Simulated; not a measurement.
# Ir4Te4O2, PBEsol: a self-consistent calculation at fixed positions

Program: an electronic-structure code (development build), plane waves with its own PAW datasets. The cell is a known structure type with other elements put in, at an estimated volume. It was generated, and needn't be a real material.

## Input

Lengths are in Å, energies in eV and positions fractional. Keys for the starting density, mixing and convergence are left out.

```yaml
crystal:
  lattice:
    - [5.42990093, 3.35365699, 0.0]
    - [5.42990093, -3.35365699, 0.0]
    - [0.0, 0.0, -5.92386919]
  atoms:
    - { symbol: Ir, position: [0.3276, 0.0264, 0.7163] }
    - { symbol: Ir, position: [0.6724, 0.9736, 0.2163] }
    - { symbol: Ir, position: [0.9736, 0.6724, 0.7163] }
    - { symbol: Ir, position: [0.0264, 0.3276, 0.2163] }
    - { symbol: Te, position: [0.3431, 0.0967, 0.3726] }
    - { symbol: Te, position: [0.6569, 0.9033, 0.8726] }
    - { symbol: Te, position: [0.9033, 0.6569, 0.3726] }
    - { symbol: Te, position: [0.0967, 0.3431, 0.8726] }
    - { symbol: O, position: [0.2073, 0.7927, 0.7642] }
    - { symbol: O, position: [0.7927, 0.2073, 0.2642] }
kpoints:
  mp_grid: { grid: [3, 3, 3], shift: [0.0, 0.0, 0.0] }
magnetization:
  spin_polarized: false
scf:
  occupations: { method: fermi_dirac, width: 0.0897 }
  lower_state_search: "off"
hamiltonian:
  pseudopotentials: { kind: paw }
  xc: pbesol
basis:
  ecutwfc: 420
```

## Result

- Free energy: -75889.9600 eV per cell, -7588.9960 eV per atom (its zero depends on the PAW datasets)
- Energy extrapolated to zero smearing: -75889.8989 eV per cell
- Valence electrons: 144
- k-points at the start of the run: 8
- Spin: not polarised

Electrons near each atom are the smooth valence density's integral over a sphere (radii in Å: Ir 1.40, Te 1.40, O 0.95). The spheres may overlap, only waves up to 11 Å⁻¹ are summed, and the values aren't ionic charges.

| Atom | Electrons |
|---|---|
| Ir 1 | 17.64 |
| Ir 2 | 17.64 |
| Ir 3 | 17.64 |
| Ir 4 | 17.64 |
| Te 5 | 15.98 |
| Te 6 | 15.98 |
| Te 7 | 15.98 |
| Te 8 | 15.98 |
| O 9 | 5.62 |
| O 10 | 5.62 |

Long-wave Fourier components of the smooth valence density, as its integral over the cell times exp(-iG·r), in electrons:

| h k l | d, Å | Re | Im |
|---|---|---|---|
| 0 1 0 | 5.707 | 25.1 | 0.00 |
| 1 0 0 | 5.707 | 25.1 | 0.00 |
| 1 1 0 | 5.430 | -72.8 | 0.00 |
| 0 1 1 | 4.110 | -23.2 | -7.13 |
| 0 1 -1 | 4.110 | 23.2 | -7.13 |
| 1 0 1 | 4.110 | 23.2 | 7.13 |
| 1 0 -1 | 4.110 | -23.2 | 7.13 |
| 1 -1 0 | 3.354 | -21.0 | 0.00 |
| 1 2 0 | 3.186 | -37.1 | 0.00 |
| 2 1 0 | 3.186 | -37.1 | 0.00 |
| 0 0 2 | 2.962 | -45.7 | 22.1 |
| 1 -1 1 | 2.918 | 14.3 | 32.9 |
| 1 -1 -1 | 2.918 | -14.3 | 32.9 |
| 0 2 0 | 2.853 | -0.60 | 0.00 |

This state isn't known to be the ground state.
